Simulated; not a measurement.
# RbTaMg2, a composed functional: a self-consistent calculation at fixed positions

Program: an electronic-structure code (development build), plane waves with its own PAW datasets. The cell is a known structure type with other elements put in, at an estimated volume. It was generated, and needn't be a real material.

## Input

Lengths are in Å, energies in eV and positions fractional. Keys for the starting density, mixing and convergence are left out.

```yaml
crystal:
  lattice:
    - [1.827155, 3.164724, 0.0]
    - [-1.827155, 3.164724, 0.0]
    - [0.0, -2.109813, 7.205761]
  atoms:
    - { symbol: Rb, position: [0.0, 0.0, 0.0] }
    - { symbol: Ta, position: [0.5, 0.5, 0.5] }
    - { symbol: Mg, position: [0.22811, 0.22811, 0.68433] }
    - { symbol: Mg, position: [0.77189, 0.77189, 0.31567] }
kpoints:
  mp_grid: { grid: [4, 4, 2], shift: [0, 0, 0] }
magnetization:
  spin_polarized: false
scf:
  occupations: { method: fermi_dirac, width: 0.0126 }
hamiltonian:
  pseudopotentials: { kind: paw }
  xc:
    exchange: pbe
    correlation: pbe
    exx: { coeff: 0.24, omega: 0.22 }
basis:
  ecutwfc: 420
```

## Result

The hybrid ran on the mesh above. Its free energy and density were then corrected to a 6×6×3 mesh, by adding the change that a PBE run showed between the two meshes.

- Free energy: -17043.1057 eV per cell, -4260.7764 eV per atom (its zero depends on the PAW datasets)
- Valence electrons: 42
- k-points at the start of the run: 14
- Spin: not polarised

Electrons near each atom are the smooth valence density's integral over a sphere (radii in Å: Rb 1.40, Ta 1.40, Mg 1.40). The spheres may overlap, only waves up to 11 Å⁻¹ are summed, and the values aren't ionic charges.

| Atom | Electrons |
|---|---|
| Rb 1 | 7.60 |
| Ta 2 | 11.38 |
| Mg 3 | 9.53 |
| Mg 4 | 9.53 |

Long-wave Fourier components of the smooth valence density, as its integral over the cell times exp(-iG·r), in electrons:

| h k l | d, Å | Re | Im |
|---|---|---|---|
| 0 0 1 | 7.206 | -11.4 | 0.00 |
| 0 0 2 | 3.603 | 2.39 | 0.00 |
| 0 1 0 | 3.131 | -0.45 | 0.00 |
| 1 0 0 | 3.131 | -0.45 | 0.00 |
| 1 1 -1 | 3.131 | -0.51 | 0.00 |
| 0 1 -1 | 3.037 | -2.84 | 0.00 |
| 1 0 -1 | 3.037 | -2.84 | 0.00 |
| 1 1 0 | 3.037 | -2.82 | 0.00 |
| 0 1 1 | 2.731 | 20.8 | 0.00 |
| 1 0 1 | 2.731 | 20.8 | 0.00 |
| 1 1 -2 | 2.731 | 20.9 | 0.00 |
| 0 1 -2 | 2.554 | 6.49 | 0.00 |
| 1 0 -2 | 2.554 | 6.49 | 0.00 |
| 1 1 1 | 2.554 | 6.56 | 0.00 |

This state isn't known to be the ground state.
